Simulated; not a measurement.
# Li4, PBE: a self-consistent calculation at fixed positions

Program: an electronic-structure code (development build), plane waves with its own PAW datasets. The cell is strained, with displaced atoms. It was generated, and needn't be a real material.

## Input

Lengths are in Å, energies in eV and positions fractional. Keys for the starting density, mixing and convergence are left out.

```yaml
crystal:
  lattice:
    - [-2.234862, -0.012202, 2.203454]
    - [2.211769, -4.443181, 2.204766]
    - [2.23785, 4.444857, 2.182037]
  atoms:
    - { symbol: Li, position: [0.954162, 0.986893, 0.959358] }
    - { symbol: Li, position: [0.10903, 0.476595, 0.476756] }
    - { symbol: Li, position: [0.497105, 0.985268, 0.480014] }
    - { symbol: Li, position: [0.429928, 0.491346, 0.978906] }
kpoints:
  mp_grid: { grid: [6, 4, 4], shift: [0.0, 0.5, 0.0] }
magnetization:
  spin_polarized: false
scf:
  occupations: { method: fermi_dirac, width: 0.1045 }
  lower_state_search: "off"
hamiltonian:
  pseudopotentials: { kind: paw }
  xc: pbe
basis:
  ecutwfc: 420
```

## Result

- Free energy: -818.7022 eV per cell, -204.6756 eV per atom (its zero depends on the PAW datasets)
- Energy extrapolated to zero smearing: -818.6648 eV per cell
- Valence electrons: 12
- k-points at the start of the run: 48
- Spin: not polarised

Electrons near each atom are the smooth valence density's integral over a sphere (radii in Å: Li 1.40). The spheres may overlap, only waves up to 11 Å⁻¹ are summed, and the values aren't ionic charges.

| Atom | Electrons |
|---|---|
| Li 1 | 2.47 |
| Li 2 | 2.46 |
| Li 3 | 2.46 |
| Li 4 | 2.46 |

Long-wave Fourier components of the smooth valence density, as its integral over the cell times exp(-iG·r), in electrons:

| h k l | d, Å | Re | Im |
|---|---|---|---|
| 0 0 1 | 5.112 | -0.05 | 0.28 |
| 0 1 0 | 5.110 | 0.01 | -0.06 |
| 0 1 -1 | 4.444 | -0.02 | -0.14 |
| 1 0 0 | 3.138 | -0.31 | -1.42 |
| 0 1 1 | 3.124 | -0.10 | 0.39 |
| 1 0 -1 | 2.694 | 0.62 | 0.61 |
| 1 -1 0 | 2.683 | 0.40 | 2.34 |
| 0 1 -2 | 2.677 | -0.12 | -0.37 |
| 0 2 -1 | 2.676 | 0.02 | -0.54 |
| 1 1 0 | 2.666 | -0.07 | 2.07 |
| 1 0 1 | 2.655 | 0.25 | 1.06 |
| 1 1 -1 | 2.573 | 6.13 | -0.29 |
| 0 0 2 | 2.556 | 6.24 | 2.14 |
| 0 2 0 | 2.555 | 6.48 | 1.23 |

This state isn't known to be the ground state.
